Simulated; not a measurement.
# W4Ge8, PBE: a self-consistent calculation at fixed positions

Program: an electronic-structure code (development build), plane waves with its own PAW datasets. The cell is strained, with displaced atoms. It was generated, and needn't be a real material.

## Input

Lengths are in Å, energies in eV and positions fractional. Keys for the starting density, mixing and convergence are left out.

```yaml
crystal:
  lattice:
    - [-0.039228, 6.770864, 0.179127]
    - [6.726436, -0.039228, 0.178732]
    - [1.55175, 1.562592, -4.268724]
  atoms:
    - { symbol: W, position: [0.005028, 0.051351, 0.031558] }
    - { symbol: W, position: [0.973123, 0.486078, 0.948712] }
    - { symbol: W, position: [0.549209, 0.038778, 0.971427] }
    - { symbol: W, position: [0.470822, 0.544593, 0.995208] }
    - { symbol: Ge, position: [0.206216, 0.14545, 0.287377] }
    - { symbol: Ge, position: [0.157435, 0.653748, 0.356116] }
    - { symbol: Ge, position: [0.679843, 0.202451, 0.335617] }
    - { symbol: Ge, position: [0.638426, 0.672143, 0.369936] }
    - { symbol: Ge, position: [0.326833, 0.243221, 0.628743] }
    - { symbol: Ge, position: [0.33103, 0.847728, 0.647731] }
    - { symbol: Ge, position: [0.838059, 0.348567, 0.68336] }
    - { symbol: Ge, position: [0.823167, 0.830059, 0.64587] }
kpoints:
  mp_grid: { grid: [3, 3, 4], shift: [0.5, 0.5, 0.0] }
magnetization:
  spin_polarized: false
scf:
  occupations: { method: fermi_dirac }
  lower_state_search: "off"
hamiltonian:
  pseudopotentials: { kind: paw }
  xc: pbe
basis:
  ecutwfc: 420
```

## Result

- Free energy: -75891.2079 eV per cell, -6324.2673 eV per atom (its zero depends on the PAW datasets)
- Energy extrapolated to zero smearing: -75891.1129 eV per cell
- Valence electrons: 168
- k-points at the start of the run: 19
- Spin: not polarised

Electrons near each atom are the smooth valence density's integral over a sphere (radii in Å: W 1.40, Ge 1.40). The spheres may overlap, only waves up to 11 Å⁻¹ are summed, and the values aren't ionic charges.

| Atom | Electrons |
|---|---|
| W 1 | 12.61 |
| W 2 | 12.64 |
| W 3 | 12.46 |
| W 4 | 12.32 |
| Ge 5 | 13.55 |
| Ge 6 | 13.10 |
| Ge 7 | 13.33 |
| Ge 8 | 13.12 |
| Ge 9 | 13.41 |
| Ge 10 | 13.19 |
| Ge 11 | 13.64 |
| Ge 12 | 13.13 |

Long-wave Fourier components of the smooth valence density, as its integral over the cell times exp(-iG·r), in electrons:

| h k l | d, Å | Re | Im |
|---|---|---|---|
| 1 0 0 | 6.423 | -2.32 | 1.36 |
| 0 1 0 | 6.386 | 4.42 | -6.50 |
| 1 -1 0 | 4.800 | -4.05 | -2.99 |
| 0 0 1 | 4.349 | -10.2 | 2.01 |
| 1 1 0 | 4.298 | -4.63 | -9.82 |
| 1 0 1 | 4.288 | -1.41 | 4.44 |
| 0 1 1 | 4.276 | -2.84 | -9.03 |
| 1 1 1 | 4.030 | 9.52 | -12.7 |
| 1 -1 1 | 3.223 | 1.66 | 1.81 |
| 1 -1 -1 | 3.222 | -2.51 | 17.9 |
| 2 0 0 | 3.211 | -13.0 | 2.03 |
| 0 2 0 | 3.193 | -14.4 | -17.8 |
| 1 0 -1 | 3.165 | 8.82 | 0.09 |
| 0 1 -1 | 3.161 | 1.17 | -7.18 |

This state isn't known to be the ground state.
